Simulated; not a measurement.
# Sn4Rh4Tb4, a composed functional: a self-consistent calculation at fixed positions

Program: an electronic-structure code (development build), plane waves with its own PAW datasets. The cell is a known structure type with other elements put in, then strained and with its atoms displaced. It was generated, and needn't be a real material.

## Input

Lengths are in Å, energies in eV and positions fractional. Keys for the starting density, mixing and convergence are left out.

```yaml
crystal:
  lattice:
    - [7.19615, 0.089737, 0.206543]
    - [0.056794, 4.532249, -0.003815]
    - [0.224025, -0.006538, 7.516027]
  atoms:
    - { symbol: Sn, position: [0.310879, 0.277551, 0.403187] }
    - { symbol: Sn, position: [0.195924, 0.721657, 0.9061] }
    - { symbol: Sn, position: [0.812326, 0.283043, 0.097436] }
    - { symbol: Sn, position: [0.714567, 0.762616, 0.589488] }
    - { symbol: Rh, position: [0.189167, 0.234558, 0.089357] }
    - { symbol: Rh, position: [0.276097, 0.761875, 0.610164] }
    - { symbol: Rh, position: [0.731882, 0.252607, 0.393886] }
    - { symbol: Rh, position: [0.794549, 0.74198, 0.921878] }
    - { symbol: Tb, position: [0.014488, 0.249552, 0.69502] }
    - { symbol: Tb, position: [0.505755, 0.762838, 0.22619] }
    - { symbol: Tb, position: [0.496183, 0.234916, 0.804847] }
    - { symbol: Tb, position: [0.022883, 0.763047, 0.297597] }
kpoints:
  mp_grid: { grid: [3, 4, 3], shift: [0.0, 0.5, 0.5] }
magnetization:
  spin_polarized: false
scf:
  occupations: { method: fermi_dirac, width: 0.0937 }
  lower_state_search: standard
hamiltonian:
  pseudopotentials: { kind: paw }
  xc: { exchange: r2scan, correlation: pbe }
basis:
  ecutwfc: 500
```

## Result

- Free energy: -89620.3098 eV per cell, -7468.3591 eV per atom (its zero depends on the PAW datasets)
- Energy extrapolated to zero smearing: -89620.1239 eV per cell
- Valence electrons: 200
- k-points at the start of the run: 18
- Spin: not polarised

Electrons near each atom are the smooth valence density's integral over a sphere (radii in Å: Sn 1.40, Rh 1.40, Tb 1.40). The spheres may overlap, only waves up to 11 Å⁻¹ are summed, and the values aren't ionic charges.

| Atom | Electrons |
|---|---|
| Sn 1 | 12.58 |
| Sn 2 | 12.75 |
| Sn 3 | 12.78 |
| Sn 4 | 12.51 |
| Rh 5 | 16.50 |
| Rh 6 | 16.59 |
| Rh 7 | 16.57 |
| Rh 8 | 16.44 |
| Tb 9 | 16.85 |
| Tb 10 | 16.84 |
| Tb 11 | 16.78 |
| Tb 12 | 16.88 |

Long-wave Fourier components of the smooth valence density, as its integral over the cell times exp(-iG·r), in electrons:

| h k l | d, Å | Re | Im |
|---|---|---|---|
| 0 0 1 | 7.506 | -0.05 | -2.45 |
| 1 0 0 | 7.185 | 7.13 | -2.80 |
| 1 0 1 | 5.349 | 10.8 | 0.49 |
| 1 0 -1 | 5.045 | 1.66 | 0.83 |
| 0 1 0 | 4.531 | 0.16 | 0.18 |
| 0 1 -1 | 3.884 | -3.65 | -1.85 |
| 1 1 0 | 3.877 | -1.46 | -1.99 |
| 0 1 1 | 3.874 | -0.81 | -0.95 |
| 1 -1 0 | 3.790 | -2.49 | 0.01 |
| 0 0 2 | 3.753 | -12.5 | 2.81 |
| 2 0 0 | 3.593 | -20.9 | -4.03 |
| 1 1 1 | 3.486 | -16.4 | -5.21 |
| 1 -1 1 | 3.429 | 9.77 | -3.48 |
| 1 0 2 | 3.410 | -5.14 | -2.98 |

This state isn't known to be the ground state.
